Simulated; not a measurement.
# Au2Si2Sr, a composed functional: a self-consistent calculation at fixed positions

Program: an electronic-structure code (development build), plane waves with its own PAW datasets. The cell is a crystal's, with a point defect. It was generated, and needn't be a real material.

## Input

Lengths are in Å, energies in eV and positions fractional. Keys for the starting density, mixing and convergence are left out.

```yaml
crystal:
  lattice:
    - [-0.00058, 4.26824, -0.000463]
    - [4.278742, -0.00058, -0.002267]
    - [2.141711, 2.134367, -4.960684]
  atoms:
    - { symbol: Au, position: [0.731663, 0.26064, 0.508491] }
    - { symbol: Si, position: [0.261128, 0.745998, 0.506782] }
    - { symbol: Sr, position: [0.980208, 0.991052, 0.0113] }
    - { symbol: Au, position: [0.361537, 0.345881, 0.273461] }
    - { symbol: Si, position: [0.645724, 0.643624, 0.713896] }
kpoints:
  mp_grid: { grid: [5, 5, 4], shift: [0.5, 0.5, 0.5] }
magnetization:
  spin_polarized: false
scf:
  occupations: { method: fermi_dirac }
  lower_state_search: "off"
hamiltonian:
  pseudopotentials: { kind: paw }
  xc: { exchange: { slater: 0.31, rpbe: 0.69 }, correlation: lyp }
basis:
  ecutwfc: 420
```

## Result

- Free energy: -30810.6009 eV per cell, -6162.1202 eV per atom (its zero depends on the PAW datasets)
- Energy extrapolated to zero smearing: -30810.5632 eV per cell
- Valence electrons: 56
- k-points at the start of the run: 50
- Spin: not polarised

Electrons near each atom are the smooth valence density's integral over a sphere (radii in Å: Au 1.40, Si 1.40, Sr 1.40). The spheres may overlap, only waves up to 11 Å⁻¹ are summed, and the values aren't ionic charges.

| Atom | Electrons |
|---|---|
| Au 1 | 18.43 |
| Si 2 | 3.74 |
| Sr 3 | 8.15 |
| Au 4 | 18.36 |
| Si 5 | 3.82 |

Long-wave Fourier components of the smooth valence density, as its integral over the cell times exp(-iG·r), in electrons:

| h k l | d, Å | Re | Im |
|---|---|---|---|
| 0 0 1 | 4.959 | -13.9 | -12.6 |
| 0 1 1 | 3.930 | -3.85 | 20.2 |
| 0 1 0 | 3.927 | -4.15 | -22.0 |
| 1 0 1 | 3.921 | -3.43 | -2.77 |
| 1 0 0 | 3.920 | -6.03 | 3.62 |
| 1 -1 0 | 3.022 | 4.72 | -2.89 |
| 1 1 1 | 3.021 | 4.48 | 2.09 |
| 0 1 2 | 2.618 | 10.7 | -3.62 |
| 0 1 -1 | 2.615 | 13.8 | 5.81 |
| 1 0 2 | 2.614 | 12.8 | 14.7 |
| 1 0 -1 | 2.614 | 14.8 | -13.7 |
| 1 -1 -1 | 2.581 | 13.5 | 12.3 |
| 1 1 2 | 2.581 | 14.0 | -10.0 |
| 1 -1 1 | 2.580 | 11.7 | -7.95 |

This state isn't known to be the ground state.
